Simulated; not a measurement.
# NdAgGa3, a composed functional: a self-consistent calculation at fixed positions

Program: an electronic-structure code (development build), plane waves with its own PAW datasets. The cell is a known structure type with other elements put in, then strained and with its atoms displaced. It was generated, and needn't be a real material.

## Input

Lengths are in Å, energies in eV and positions fractional. Keys for the starting density, mixing and convergence are left out.

```yaml
crystal:
  lattice:
    - [-0.006947, 4.264123, -0.002965]
    - [4.246698, -0.006947, -0.035118]
    - [2.163359, 2.132259, -5.259026]
  atoms:
    - { symbol: Nd, position: [0.591624, 0.55488, 0.867404] }
    - { symbol: Ag, position: [0.182213, 0.192039, 0.626541] }
    - { symbol: Ga, position: [0.960376, 0.940688, 0.066176] }
    - { symbol: Ga, position: [0.842364, 0.353894, 0.324616] }
    - { symbol: Ga, position: [0.306394, 0.790911, 0.374475] }
kpoints:
  mp_grid: { grid: [5, 5, 4], shift: [0.5, 0.5, 0.0] }
magnetization:
  spin_polarized: true
scf:
  occupations: { method: fermi_dirac }
hamiltonian:
  pseudopotentials: { kind: paw }
  xc: { exchange: { slater: 0.42, rpbe: 0.58 }, correlation: vwn5 }
basis:
  ecutwfc: 420
```

## Result

- Free energy: -26194.7522 eV per cell, -5238.9504 eV per atom (its zero depends on the PAW datasets)
- Energy extrapolated to zero smearing: -26194.6522 eV per cell
- Valence electrons: 72
- k-points at the start of the run: 51
- Spin: collinear
- Total spin moment of the cell: about 3.5 μB

Electrons near each atom are the smooth valence density's integral over a sphere (radii in Å: Nd 1.40, Ag 1.40, Ga 1.40). The spheres may overlap, only waves up to 11 Å⁻¹ are summed, and the values aren't ionic charges. The spin moments are the program's own, from other spheres that don't overlap.

| Atom | Electrons | Spin moment, μB |
|---|---|---|
| Nd 1 | 11.61 | 3.36 |
| Ag 2 | 18.51 | 0.00 |
| Ga 3 | 12.49 | 0.00 |
| Ga 4 | 12.22 | -0.01 |
| Ga 5 | 12.25 | -0.01 |

Long-wave Fourier components of the smooth valence density, as its integral over the cell times exp(-iG·r), in electrons:

| h k l | d, Å | Re | Im |
|---|---|---|---|
| 0 0 1 | 5.239 | -7.10 | -3.15 |
| 0 1 1 | 3.958 | 9.61 | 9.36 |
| 1 0 1 | 3.952 | 7.95 | 10.4 |
| 1 0 0 | 3.948 | 11.0 | -7.24 |
| 0 1 0 | 3.913 | 3.09 | -5.35 |
| 1 -1 0 | 3.014 | 9.88 | -1.64 |
| 1 1 1 | 3.004 | 10.0 | 0.81 |
| 0 1 2 | 2.720 | -4.42 | -11.4 |
| 1 0 2 | 2.704 | -6.66 | -17.8 |
| 1 0 -1 | 2.700 | -5.81 | 19.4 |
| 0 1 -1 | 2.676 | -5.72 | 10.1 |
| 1 -1 -1 | 2.625 | 13.0 | -24.7 |
| 1 1 2 | 2.620 | 13.9 | 23.9 |
| 0 0 2 | 2.620 | -0.09 | 3.05 |

This state isn't known to be the ground state. An open f shell has many self-consistent states, and a run often ends in a higher one.
